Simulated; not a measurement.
# Th2, LDA with spin-orbit coupling: a self-consistent calculation at fixed positions

Program: an electronic-structure code (development build), plane waves with its own PAW datasets. The cell is a known structure type with other elements put in, then strained and with its atoms displaced. It was generated, and needn't be a real material.

## Input

Lengths are in Å, energies in eV and positions fractional. Keys for the starting density, mixing and convergence are left out.

```yaml
crystal:
  lattice:
    - [1.891704, 3.293148, -0.009521]
    - [-1.907636, 3.302346, 0.004456]
    - [-0.022175, -0.004639, 6.01623]
  atoms:
    - { symbol: Th, position: [0.451296, 0.266869, 0.183014] }
    - { symbol: Th, position: [0.643974, 0.634086, 0.745898] }
kpoints:
  mp_grid: { grid: [6, 6, 3], shift: [0.0, 0.0, 0.5] }
magnetization:
  noncollinear: true
  spin_orbit: true
scf:
  occupations: { method: cold, width: 0.011 }
hamiltonian:
  pseudopotentials: { kind: paw_fr }
  xc: lda
basis:
  ecutwfc: 420
```

## Result

- Free energy: -25883.7122 eV per cell, -12941.8561 eV per atom (its zero depends on the PAW datasets)
- Energy extrapolated to zero smearing: -25883.7122 eV per cell
- Valence electrons: 24
- k-points at the start of the run: 56
- Spin: spinor wavefunctions, with every site's spin moment under 0.01 μB

Electrons near each atom are the smooth valence density's integral over a sphere (radii in Å: Th 1.40). The spheres may overlap, only waves up to 11 Å⁻¹ are summed, and the values aren't ionic charges.

| Atom | Electrons |
|---|---|
| Th 1 | 8.53 |
| Th 2 | 8.53 |

Long-wave Fourier components of the smooth valence density, as its integral over the cell times exp(-iG·r), in electrons:

| h k l | d, Å | Re | Im |
|---|---|---|---|
| 0 0 1 | 6.016 | 3.44 | 0.78 |
| 0 1 0 | 3.299 | -3.49 | -1.12 |
| 1 1 0 | 3.298 | -1.67 | -0.02 |
| 1 0 0 | 3.285 | -7.06 | 2.18 |
| 0 0 2 | 3.008 | -6.15 | -2.95 |
| 0 1 1 | 2.900 | -5.85 | -3.47 |
| 1 1 -1 | 2.894 | -6.75 | 1.45 |
| 1 0 -1 | 2.892 | 2.29 | -1.32 |
| 1 1 1 | 2.890 | 6.18 | 1.48 |
| 0 1 -1 | 2.886 | 5.54 | 0.49 |
| 1 0 1 | 2.875 | -4.91 | 0.37 |
| 0 1 2 | 2.229 | 0.12 | 0.11 |
| 1 0 -2 | 2.227 | 2.41 | -2.23 |
| 1 1 -2 | 2.224 | -0.54 | 0.25 |

This state isn't known to be the ground state.
